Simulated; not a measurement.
# V4Gd2, LDA: a self-consistent calculation at fixed positions

Program: an electronic-structure code (development build), plane waves with its own PAW datasets. The cell is a known structure type with other elements put in, at an estimated volume. It was generated, and needn't be a real material.

## Input

Lengths are in Å, energies in eV and positions fractional. Keys for the starting density, mixing and convergence are left out.

```yaml
crystal:
  lattice:
    - [0.0, 8.10993762, 0.0]
    - [4.05496881, 0.0, 0.0]
    - [2.02748441, 2.02748441, -4.89755954]
  atoms:
    - { symbol: V, position: [0.375, 0.25, 0.5], spin: 2, spin_axis: [0.0, 1.0, 0.0] }
    - { symbol: V, position: [0.875, 0.25, 0.5], spin: 2, spin_axis: [0.0, 1.0, 0.0] }
    - { symbol: V, position: [0.125, 0.75, 0.5], spin: 2, spin_axis: [0.0, 1.0, 0.0] }
    - { symbol: V, position: [0.625, 0.75, 0.5], spin: 2, spin_axis: [0.0, 1.0, 0.0] }
    - { symbol: Gd, position: [0.0, 0.0, 0.0], spin: 7, spin_axis: [0.0, 1.0, 0.0] }
    - { symbol: Gd, position: [0.5, 0.0, 0.0], spin: 7, spin_axis: [0.0, 1.0, 0.0] }
kpoints:
  mp_grid: { grid: [3, 5, 4], shift: [0.0, 0.5, 0.5] }
magnetization:
  noncollinear: true
  spin_orbit: false
scf:
  occupations: { method: fermi_dirac }
hamiltonian:
  pseudopotentials: { kind: paw }
  xc: lda
basis:
  ecutwfc: 420
```

## Result

The moments were held by a constraint that the input above leaves out: spin_locking {"lock_directions": true}.

- Free energy: -29686.8301 eV per cell, -4947.8050 eV per atom (its zero depends on the PAW datasets)
- Energy extrapolated to zero smearing: -29686.5896 eV per cell
- Valence electrons: 88
- k-points at the start of the run: 30
- Spin: spinor wavefunctions
- Total spin moment of the cell: about (0.0, 18.6, 0.0) μB

Electrons near each atom are the smooth valence density's integral over a sphere (radii in Å: V 1.40, Gd 1.40). The spheres may overlap, only waves up to 11 Å⁻¹ are summed, and the values aren't ionic charges. The spin moments are the program's own, under a smooth weight round each atom that overlaps its neighbours', so an atom can show some of a neighbour's spin and they needn't add up to the total.

| Atom | Electrons | Spin moment (x, y, z), μB |
|---|---|---|
| V 1 | 11.86 | 0.00, 0.79, 0.00 |
| V 2 | 11.86 | 0.00, 0.79, 0.00 |
| V 3 | 11.86 | 0.00, 0.79, 0.00 |
| V 4 | 11.86 | 0.00, 0.79, 0.00 |
| Gd 5 | 15.73 | 0.00, 6.69, 0.00 |
| Gd 6 | 15.73 | 0.00, 6.69, 0.00 |

Long-wave Fourier components of the smooth valence density, as its integral over the cell times exp(-iG·r), in electrons:

| h k l | d, Å | Re | Im |
|---|---|---|---|
| 0 0 1 | 4.898 | -14.8 | 0.00 |
| 2 0 1 | 3.747 | 24.4 | 0.00 |
| 0 1 1 | 3.747 | 24.4 | 0.00 |
| 0 1 0 | 3.747 | 24.4 | 0.00 |
| 2 0 0 | 3.747 | 24.4 | 0.00 |
| 2 1 1 | 2.867 | -11.7 | 0.00 |
| 2 -1 0 | 2.867 | -11.7 | 0.00 |
| 2 0 2 | 2.543 | 17.6 | 0.00 |
| 0 1 2 | 2.543 | 17.6 | 0.00 |
| 0 1 -1 | 2.543 | 17.6 | 0.00 |
| 2 0 -1 | 2.543 | 17.6 | 0.00 |
| 2 1 2 | 2.474 | 45.6 | 0.00 |
| 2 -1 1 | 2.474 | 45.6 | 0.00 |
| 2 1 0 | 2.474 | 45.6 | 0.00 |
